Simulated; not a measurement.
# Hg2Pr2Cs2Se6, PBE: a self-consistent calculation at fixed positions

Program: an electronic-structure code (development build), plane waves with its own PAW datasets. The cell is a slab in vacuum. It was generated, and needn't be a real material.

## Input

Lengths are in Å, energies in eV and positions fractional. Keys for the starting density, mixing and convergence are left out.

```yaml
crystal:
  lattice:
    - [8.215112, 0.0, 0.0]
    - [0.993383, -4.085847, 0.0]
    - [0.0, 0.0, 20.407276]
  atoms:
    - { symbol: Hg, position: [0.088145, 0.366048, 0.490199] }
    - { symbol: Hg, position: [0.908198, 0.53068, 0.219073] }
    - { symbol: Pr, position: [0.983639, 0.007466, 0.083275] }
    - { symbol: Pr, position: [0.98868, 0.92365, 0.359007] }
    - { symbol: Cs, position: [0.514343, 0.651009, 0.494744] }
    - { symbol: Cs, position: [0.477886, 0.233135, 0.22708] }
    - { symbol: Se, position: [0.262995, 0.369945, 0.05663] }
    - { symbol: Se, position: [0.747143, 0.542006, 0.329154] }
    - { symbol: Se, position: [0.74394, 0.625426, 0.105307] }
    - { symbol: Se, position: [0.235865, 0.327744, 0.383896] }
    - { symbol: Se, position: [0.86187, 0.976747, 0.491208] }
    - { symbol: Se, position: [0.10402, 0.910752, 0.22117] }
kpoints:
  mp_grid: { grid: [3, 5, 1], shift: [0.5, 0.0, 0.0] }
magnetization:
  spin_polarized: false
scf:
  occupations: { method: fermi_dirac }
  lower_state_search: "off"
hamiltonian:
  pseudopotentials: { kind: paw }
  xc: pbe
basis:
  ecutwfc: 420
```

## Result

- Free energy: -85662.7925 eV per cell, -7138.5660 eV per atom (its zero depends on the PAW datasets)
- Energy extrapolated to zero smearing: -85662.2851 eV per cell
- Valence electrons: 180
- k-points at the start of the run: 8
- Spin: not polarised

Electrons near each atom are the smooth valence density's integral over a sphere (radii in Å: Hg 1.40, Pr 1.40, Cs 1.40, Se 1.40). The spheres may overlap, only waves up to 11 Å⁻¹ are summed, and the values aren't ionic charges.

| Atom | Electrons |
|---|---|
| Hg 1 | 18.62 |
| Hg 2 | 18.72 |
| Pr 3 | 10.34 |
| Pr 4 | 10.41 |
| Cs 5 | 6.68 |
| Cs 6 | 6.69 |
| Se 7 | 14.83 |
| Se 8 | 15.07 |
| Se 9 | 15.03 |
| Se 10 | 15.12 |
| Se 11 | 14.99 |
| Se 12 | 15.12 |

Long-wave Fourier components of the smooth valence density, as its integral over the cell times exp(-iG·r), in electrons:

| h k l | d, Å | Re | Im |
|---|---|---|---|
| 0 0 1 | 20.407 | -25.3 | -102 |
| 0 0 2 | 10.204 | 15.0 | -5.76 |
| 1 0 0 | 7.983 | 59.8 | 4.19 |
| 1 0 1 | 7.434 | -5.87 | -34.9 |
| 1 0 -1 | 7.434 | -22.4 | 34.3 |
| 0 0 3 | 6.802 | -25.8 | -25.5 |
| 1 0 2 | 6.287 | 8.88 | -16.1 |
| 1 0 -2 | 6.287 | -5.36 | -12.2 |
| 1 0 3 | 5.178 | -29.9 | -9.38 |
| 1 0 -3 | 5.178 | -9.65 | -7.82 |
| 0 0 4 | 5.102 | 20.1 | -9.73 |
| 1 0 4 | 4.299 | 25.1 | 3.82 |
| 1 0 -4 | 4.299 | 7.91 | -14.5 |
| 0 1 0 | 4.086 | -25.4 | -5.65 |

This state isn't known to be the ground state.
